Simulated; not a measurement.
# CrKRb2F6, RPBE +U: a self-consistent calculation at fixed positions

Program: an electronic-structure code (development build), plane waves with its own PAW datasets. The cell is a known structure type with other elements put in, at an estimated volume. It was generated, and needn't be a real material.

## Input

Lengths are in Å, energies in eV and positions fractional. Keys for the starting density, mixing and convergence are left out.

```yaml
crystal:
  lattice:
    - [0.0, 4.469257, 4.469257]
    - [4.469257, 0.0, 4.469257]
    - [4.469257, 4.469257, 0.0]
  atoms:
    - { symbol: Cr, position: [0.0, 0.0, 0.0], spin: 3.0 }
    - { symbol: K, position: [0.5, 0.5, 0.5], spin: 0.0 }
    - { symbol: Rb, position: [0.25, 0.25, 0.25], spin: 0.0 }
    - { symbol: Rb, position: [0.75, 0.75, 0.75], spin: 0.0 }
    - { symbol: F, position: [0.773, 0.227, 0.227], spin: 0.0 }
    - { symbol: F, position: [0.227, 0.773, 0.227], spin: 0.0 }
    - { symbol: F, position: [0.227, 0.773, 0.773], spin: 0.0 }
    - { symbol: F, position: [0.773, 0.227, 0.773], spin: 0.0 }
    - { symbol: F, position: [0.227, 0.227, 0.773], spin: 0.0 }
    - { symbol: F, position: [0.773, 0.773, 0.227], spin: 0.0 }
kpoints:
  mp_grid: { grid: [4, 4, 4], shift: [0.0, 0.0, 0.0] }
magnetization:
  spin_polarized: true
scf:
  occupations: { method: fermi_dirac }
hamiltonian:
  pseudopotentials: { kind: paw }
  xc: rpbe
  hubbard:
    projectors: all-electron-ortho-atomic
    sites: [{ species: Cr, l: d, u_eff: 6.61 }]
    double_counting: amf
basis:
  ecutwfc: 420
```

## Result

- Free energy: -16349.7401 eV per cell, -1634.9740 eV per atom (its zero depends on the PAW datasets)
- Energy extrapolated to zero smearing: -16349.7401 eV per cell
- Valence electrons: 83
- k-points at the start of the run: 36 (the crystal's symmetry wasn't imposed)
- Spin: collinear
- Total spin moment of the cell: about 1.0 μB

Electrons near each atom are the smooth valence density's integral over a sphere (radii in Å: Cr 1.40, K 1.40, Rb 1.40, F 0.96). The spheres may overlap, only waves up to 11 Å⁻¹ are summed, and the values aren't ionic charges. The spin moments are the program's own, from other spheres that don't overlap.

| Atom | Electrons | Spin moment, μB |
|---|---|---|
| Cr 1 | 13.32 | 0.72 |
| K 2 | 7.99 | 0.00 |
| Rb 3 | 7.46 | 0.00 |
| Rb 4 | 7.46 | 0.00 |
| F 5 | 6.71 | 0.04 |
| F 6 | 6.71 | 0.01 |
| F 7 | 6.71 | 0.04 |
| F 8 | 6.71 | 0.01 |
| F 9 | 6.71 | 0.01 |
| F 10 | 6.71 | 0.01 |

Eigenvalues of the Hubbard occupation matrices (spin up; spin down):

- Cr 1 3d: 0.06 0.18 0.20 0.98 0.98; 0.08 0.08 0.23 0.25 0.99

Long-wave Fourier components of the smooth valence density, as its integral over the cell times exp(-iG·r), in electrons:

| h k l | d, Å | Re | Im |
|---|---|---|---|
| 0 0 1 | 5.161 | 10.2 | 0.00 |
| 0 1 0 | 5.161 | 10.2 | 0.00 |
| 1 0 0 | 5.161 | 10.2 | 0.00 |
| 1 1 1 | 5.161 | 10.2 | 0.00 |
| 0 1 1 | 4.469 | 19.0 | 0.00 |
| 1 0 1 | 4.469 | 19.0 | 0.00 |
| 1 1 0 | 4.469 | 19.0 | 0.00 |
| 0 1 -1 | 3.160 | 13.2 | 0.00 |
| 1 0 -1 | 3.160 | 13.2 | 0.00 |
| 1 1 2 | 3.160 | 13.2 | 0.00 |
| 1 -1 0 | 3.160 | 13.2 | 0.00 |
| 1 2 1 | 3.160 | 13.2 | 0.00 |
| 2 1 1 | 3.160 | 13.2 | 0.00 |
| 0 1 2 | 2.695 | 2.54 | 0.00 |

This state isn't known to be the ground state.
